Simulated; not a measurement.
# Na2O8V2Ca2, r2SCAN: a self-consistent calculation at fixed positions

Program: an electronic-structure code (development build), plane waves with its own PAW datasets. The cell is strained, with displaced atoms. It was generated, and needn't be a real material.

## Input

Lengths are in Å, energies in eV and positions fractional. Keys for the starting density, mixing and convergence are left out.

```yaml
crystal:
  lattice:
    - [2.92858024, 4.69607958, -0.01100148]
    - [2.94414628, -4.70593555, -0.00998101]
    - [0.0255084, 0.0007855, -7.31370901]
  atoms:
    - { symbol: Na, position: [0.50030091, 0.49330721, 0.00056178] }
    - { symbol: Na, position: [0.50136245, 0.49713232, 0.49931085] }
    - { symbol: O, position: [0.24660785, 0.75109465, 0.44274587] }
    - { symbol: O, position: [0.74951945, 0.24245138, 0.94106767] }
    - { symbol: O, position: [0.74819027, 0.24929286, 0.56172467] }
    - { symbol: O, position: [0.25335911, 0.75750207, 0.0600333] }
    - { symbol: O, position: [0.71005965, 0.82262924, 0.75409541] }
    - { symbol: O, position: [0.28913522, 0.1800258, 0.251431] }
    - { symbol: O, position: [0.81687327, 0.70574371, 0.25271099] }
    - { symbol: O, position: [0.18581296, 0.29090366, 0.75240666] }
    - { symbol: V, position: [0.84651463, 0.15595408, 0.74907445] }
    - { symbol: V, position: [0.15016984, 0.85257274, 0.2542262] }
    - { symbol: Ca, position: [0.17284694, 0.83898248, 0.7486509] }
    - { symbol: Ca, position: [0.83328066, 0.17161976, 0.25230016] }
kpoints:
  mp_grid: { grid: [4, 4, 3], shift: [0.5, 0.5, 0.5] }
magnetization:
  spin_polarized: false
scf:
  occupations: { method: fermi_dirac, width: 0.0145 }
  lower_state_search: "off"
hamiltonian:
  pseudopotentials: { kind: paw }
  xc: r2scan
basis:
  ecutwfc: 500
```

## Result

- Free energy: -17020.0626 eV per cell, -1215.7188 eV per atom (its zero depends on the PAW datasets)
- Energy extrapolated to zero smearing: -17020.0626 eV per cell
- Valence electrons: 112
- k-points at the start of the run: 24
- Spin: not polarised

Electrons near each atom are the smooth valence density's integral over a sphere (radii in Å: Na 1.40, O 0.95, V 1.40, Ca 1.40). The spheres may overlap, only waves up to 11 Å⁻¹ are summed, and the values aren't ionic charges.

| Atom | Electrons |
|---|---|
| Na 1 | 8.33 |
| Na 2 | 8.34 |
| O 3 | 5.78 |
| O 4 | 5.79 |
| O 5 | 5.81 |
| O 6 | 5.74 |
| O 7 | 5.77 |
| O 8 | 5.81 |
| O 9 | 5.78 |
| O 10 | 5.76 |
| V 11 | 15.70 |
| V 12 | 15.66 |
| Ca 13 | 8.35 |
| Ca 14 | 8.34 |

Long-wave Fourier components of the smooth valence density, as its integral over the cell times exp(-iG·r), in electrons:

| h k l | d, Å | Re | Im |
|---|---|---|---|
| 0 0 1 | 7.314 | -0.47 | 0.08 |
| 0 1 0 | 4.988 | 6.64 | -1.08 |
| 1 0 0 | 4.973 | 5.49 | -0.01 |
| 1 -1 0 | 4.701 | -4.01 | -1.05 |
| 0 1 1 | 4.132 | 12.6 | -0.13 |
| 1 0 1 | 4.124 | -12.6 | -0.31 |
| 0 1 -1 | 4.110 | -12.2 | -0.59 |
| 1 0 -1 | 4.101 | 11.7 | 0.63 |
| 1 -1 1 | 3.955 | -19.7 | -0.08 |
| 1 -1 -1 | 3.954 | 20.2 | 1.11 |
| 0 0 2 | 3.657 | -22.1 | 0.88 |
| 0 1 2 | 2.958 | -29.8 | 0.52 |
| 1 0 2 | 2.955 | -29.4 | 0.42 |
| 0 1 -2 | 2.941 | -29.0 | -0.05 |

This state isn't known to be the ground state.
